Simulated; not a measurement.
# Cr3Se3S, r2SCAN: a self-consistent calculation at fixed positions

Program: an electronic-structure code (development build), plane waves with its own PAW datasets. The cell is a crystal's, with a point defect. It was generated, and needn't be a real material.

## Input

Lengths are in Å, energies in eV and positions fractional. Keys for the starting density, mixing and convergence are left out.

```yaml
crystal:
  lattice:
    - [0.024063, 3.519662, -0.012985]
    - [6.162377, 0.042023, 0.086148]
    - [-2.962084, 1.761201, -5.816862]
  atoms:
    - { symbol: Cr, position: [0.533973, 0.507283, 0.011219] }
    - { symbol: Cr, position: [0.288317, 0.771799, 0.498944] }
    - { symbol: Cr, position: [0.767183, 0.195462, 0.471033] }
    - { symbol: Se, position: [0.901231, 0.475516, 0.248695] }
    - { symbol: S, position: [0.150597, 0.520647, 0.764555] }
    - { symbol: Se, position: [0.329454, 0.981381, 0.238169] }
    - { symbol: Se, position: [0.460374, 0.106248, 0.784079] }
kpoints:
  mp_grid: { grid: [5, 4, 3], shift: [0.5, 0.0, 0.5] }
magnetization:
  spin_polarized: false
scf:
  occupations: { method: gaussian, width: 0.2066 }
  lower_state_search: "off"
hamiltonian:
  pseudopotentials: { kind: paw }
  xc: r2scan
basis:
  ecutwfc: 500
```

## Result

- Free energy: -27487.4780 eV per cell, -3926.7826 eV per atom (its zero depends on the PAW datasets)
- Energy extrapolated to zero smearing: -27487.3562 eV per cell
- Valence electrons: 96
- k-points at the start of the run: 31
- Spin: not polarised

Electrons near each atom are the smooth valence density's integral over a sphere (radii in Å: Cr 1.40, Se 1.40, S 1.32). The spheres may overlap, only waves up to 11 Å⁻¹ are summed, and the values aren't ionic charges.

| Atom | Electrons |
|---|---|
| Cr 1 | 13.67 |
| Cr 2 | 13.28 |
| Cr 3 | 13.59 |
| Se 4 | 15.31 |
| S 5 | 5.38 |
| Se 6 | 15.34 |
| Se 7 | 15.27 |

Long-wave Fourier components of the smooth valence density, as its integral over the cell times exp(-iG·r), in electrons:

| h k l | d, Å | Re | Im |
|---|---|---|---|
| 0 0 1 | 5.768 | -7.48 | -12.9 |
| 0 1 0 | 5.446 | 0.09 | -7.39 |
| 0 1 -1 | 5.425 | -20.3 | -8.07 |
| 1 0 1 | 3.373 | -7.23 | -12.1 |
| 1 0 0 | 3.359 | -16.7 | -6.38 |
| 0 1 1 | 3.269 | -7.61 | 4.34 |
| 0 1 -2 | 3.256 | -16.7 | 3.66 |
| 0 2 -1 | 3.081 | 11.5 | 15.9 |
| 1 1 0 | 3.074 | 3.93 | -14.8 |
| 1 -1 1 | 3.038 | 18.2 | -0.31 |
| 0 0 2 | 2.884 | -6.56 | 5.32 |
| 1 1 1 | 2.723 | -32.6 | -1.94 |
| 0 2 0 | 2.723 | 17.7 | -9.05 |
| 0 2 -2 | 2.713 | -36.1 | 4.60 |

This state isn't known to be the ground state.
